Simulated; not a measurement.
# Cl4Si2Mo8C2, LDA: a self-consistent calculation at fixed positions

Program: an electronic-structure code (development build), plane waves with its own PAW datasets. The cell is disordered. It was generated, and needn't be a real material.

## Input

Lengths are in Å, energies in eV and positions fractional. Keys for the starting density, mixing and convergence are left out.

```yaml
crystal:
  lattice:
    - [7.849404, 0.481283, -0.992368]
    - [1.061721, 7.306742, -1.277231]
    - [0.372046, -0.083134, 6.785794]
  atoms:
    - { symbol: Cl, position: [0.309704, 0.12367, 0.061754] }
    - { symbol: Cl, position: [0.056383, 0.963765, 0.049483] }
    - { symbol: Cl, position: [0.769703, 0.549218, 0.242993] }
    - { symbol: Cl, position: [0.441455, 0.313954, 0.845613] }
    - { symbol: Si, position: [0.125176, 0.370495, 0.389294] }
    - { symbol: Si, position: [0.65806, 0.530535, 0.875797] }
    - { symbol: Mo, position: [0.039107, 0.447654, 0.949091] }
    - { symbol: Mo, position: [0.821394, 0.13394, 0.76145] }
    - { symbol: C, position: [0.338574, 0.428306, 0.170701] }
    - { symbol: C, position: [0.811424, 0.346119, 0.476446] }
    - { symbol: Mo, position: [0.628835, 0.795965, 0.598366] }
    - { symbol: Mo, position: [0.378204, 0.775434, 0.206061] }
    - { symbol: Mo, position: [0.222958, 0.074909, 0.639279] }
    - { symbol: Mo, position: [0.014017, 0.775674, 0.4036] }
    - { symbol: Mo, position: [0.515498, 0.21016, 0.424337] }
    - { symbol: Mo, position: [0.713248, 0.899597, 0.073942] }
kpoints:
  mp_grid: { grid: [3, 3, 3], shift: [0.5, 0.5, 0.5] }
magnetization:
  spin_polarized: false
scf:
  occupations: { method: fermi_dirac, width: 0.0522 }
  lower_state_search: "off"
hamiltonian:
  pseudopotentials: { kind: paw }
  xc: lda
basis:
  ecutwfc: 420
```

## Result

- Free energy: -44582.6052 eV per cell, -2786.4128 eV per atom (its zero depends on the PAW datasets)
- Energy extrapolated to zero smearing: -44582.4902 eV per cell
- Valence electrons: 156
- k-points at the start of the run: 14
- Spin: not polarised

Electrons near each atom are the smooth valence density's integral over a sphere (radii in Å: Cl 1.28, Si 1.40, Mo 1.40, C 1.06). The spheres may overlap, only waves up to 11 Å⁻¹ are summed, and the values aren't ionic charges.

| Atom | Electrons |
|---|---|
| Cl 1 | 6.17 |
| Cl 2 | 6.10 |
| Cl 3 | 6.11 |
| Cl 4 | 6.12 |
| Si 5 | 2.80 |
| Si 6 | 2.90 |
| Mo 7 | 12.06 |
| Mo 8 | 12.06 |
| C 9 | 3.18 |
| C 10 | 3.05 |
| Mo 11 | 12.04 |
| Mo 12 | 12.04 |
| Mo 13 | 12.06 |
| Mo 14 | 12.04 |
| Mo 15 | 12.03 |
| Mo 16 | 12.07 |

Long-wave Fourier components of the smooth valence density, as its integral over the cell times exp(-iG·r), in electrons:

| h k l | d, Å | Re | Im |
|---|---|---|---|
| 1 0 0 | 7.726 | -2.33 | 5.34 |
| 0 1 0 | 7.210 | 19.8 | -0.20 |
| 0 0 1 | 6.688 | 0.94 | -5.90 |
| 1 1 0 | 5.937 | -16.7 | 2.01 |
| 0 1 -1 | 5.358 | -30.5 | -9.68 |
| 1 0 -1 | 5.145 | 15.9 | -9.09 |
| 1 0 1 | 4.973 | -0.45 | 3.65 |
| 1 1 -1 | 4.843 | -11.9 | -1.49 |
| 1 -1 0 | 4.789 | 3.67 | -2.73 |
| 0 1 1 | 4.548 | 15.8 | 6.19 |
| 1 1 1 | 4.123 | 2.19 | -1.42 |
| 1 -1 1 | 4.065 | -10.3 | 27.0 |
| 2 0 0 | 3.863 | -1.22 | -2.52 |
| 2 1 0 | 3.753 | -4.22 | -1.10 |

This state isn't known to be the ground state.
